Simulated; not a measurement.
# Pr4O4Te2, a composed functional +U: a self-consistent calculation at fixed positions

Program: an electronic-structure code (development build), plane waves with its own PAW datasets. The cell is a slab in vacuum. It was generated, and needn't be a real material.

## Input

Lengths are in Å, energies in eV and positions fractional. Keys for the starting density, mixing and convergence are left out.

```yaml
crystal:
  lattice:
    - [5.660999, 0.0, 0.0]
    - [-2.61341, -8.322368, 0.0]
    - [0.0, 0.0, 20.39288705]
  atoms:
    - { symbol: Pr, position: [0.205285, 0.462618, 0.46606058], spin: 2.0 }
    - { symbol: Pr, position: [0.76968, 0.702579, 0.55630925], spin: 2.0 }
    - { symbol: Pr, position: [0.297644, 0.857599, 0.49308269], spin: 2.0 }
    - { symbol: Pr, position: [0.950785, 0.120904, 0.56407237], spin: 2.0 }
    - { symbol: O, position: [0.940495, 0.65165, 0.46652751], spin: 0.0 }
    - { symbol: O, position: [0.606473, 0.902147, 0.583188], spin: 0.0 }
    - { symbol: O, position: [0.516872, 0.677093, 0.45866677], spin: 0.0 }
    - { symbol: O, position: [0.078361, 0.900879, 0.56894924], spin: 0.0 }
    - { symbol: Te, position: [0.978047, 0.077307, 0.416812], spin: 0.0 }
    - { symbol: Te, position: [0.567724, 0.301522, 0.51404352], spin: 0.0 }
kpoints:
  mp_grid: { grid: [4, 2, 1], shift: [0.5, 0.0, 0.0] }
magnetization:
  spin_polarized: true
scf:
  occupations: { method: methfessel_paxton, width: 0.1595 }
hamiltonian:
  pseudopotentials: { kind: paw }
  xc: { exchange: b88, correlation: pbe }
  hubbard:
    projectors: all-electron-ortho-atomic
    sites: [{ species: Pr, l: f, u: 3.87, j: 0.45 }]
efield:
  axis: 3
  dipole_correction: true
basis:
  ecutwfc: 420
```

## Result

- Free energy: -44128.3371 eV per cell, -4412.8337 eV per atom (its zero depends on the PAW datasets)
- Energy extrapolated to zero smearing: -44128.3371 eV per cell
- Valence electrons: 108
- k-points at the start of the run: 4
- Spin: collinear
- Total spin moment of the cell: about 8.0 μB

Electrons near each atom are the smooth valence density's integral over a sphere (radii in Å: Pr 1.40, O 0.95, Te 1.40). The spheres may overlap, only waves up to 11 Å⁻¹ are summed, and the values aren't ionic charges. The spin moments are the program's own, from other spheres that don't overlap.

| Atom | Electrons | Spin moment, μB |
|---|---|---|
| Pr 1 | 10.49 | 1.87 |
| Pr 2 | 10.77 | 1.80 |
| Pr 3 | 10.61 | 1.81 |
| Pr 4 | 10.48 | 1.89 |
| O 5 | 5.63 | -0.05 |
| O 6 | 5.63 | -0.04 |
| O 7 | 5.64 | -0.05 |
| O 8 | 5.82 | -0.03 |
| Te 9 | 14.13 | -0.06 |
| Te 10 | 14.20 | -0.04 |

Long-wave Fourier components of the smooth valence density, as its integral over the cell times exp(-iG·r), in electrons:

| h k l | d, Å | Re | Im |
|---|---|---|---|
| 0 0 1 | 20.393 | -100 | 2.23 |
| 0 0 2 | 10.196 | 79.9 | -4.01 |
| 0 1 0 | 8.322 | 13.2 | 5.21 |
| 0 1 1 | 7.705 | -14.0 | -2.21 |
| 0 1 -1 | 7.705 | -6.29 | -7.98 |
| 0 0 3 | 6.798 | -52.4 | 4.90 |
| 0 1 2 | 6.447 | 8.07 | -1.17 |
| 0 1 -2 | 6.447 | -3.80 | 10.4 |
| 1 0 0 | 5.401 | 11.1 | 5.21 |
| 1 -1 0 | 5.316 | 16.0 | 4.35 |
| 0 1 3 | 5.265 | 2.61 | 4.95 |
| 0 1 -3 | 5.265 | 13.0 | -12.1 |
| 1 0 1 | 5.221 | -14.8 | -8.15 |
| 1 0 -1 | 5.221 | -2.52 | 0.09 |

This state isn't known to be the ground state. An open f shell has many self-consistent states, and a run often ends in a higher one.
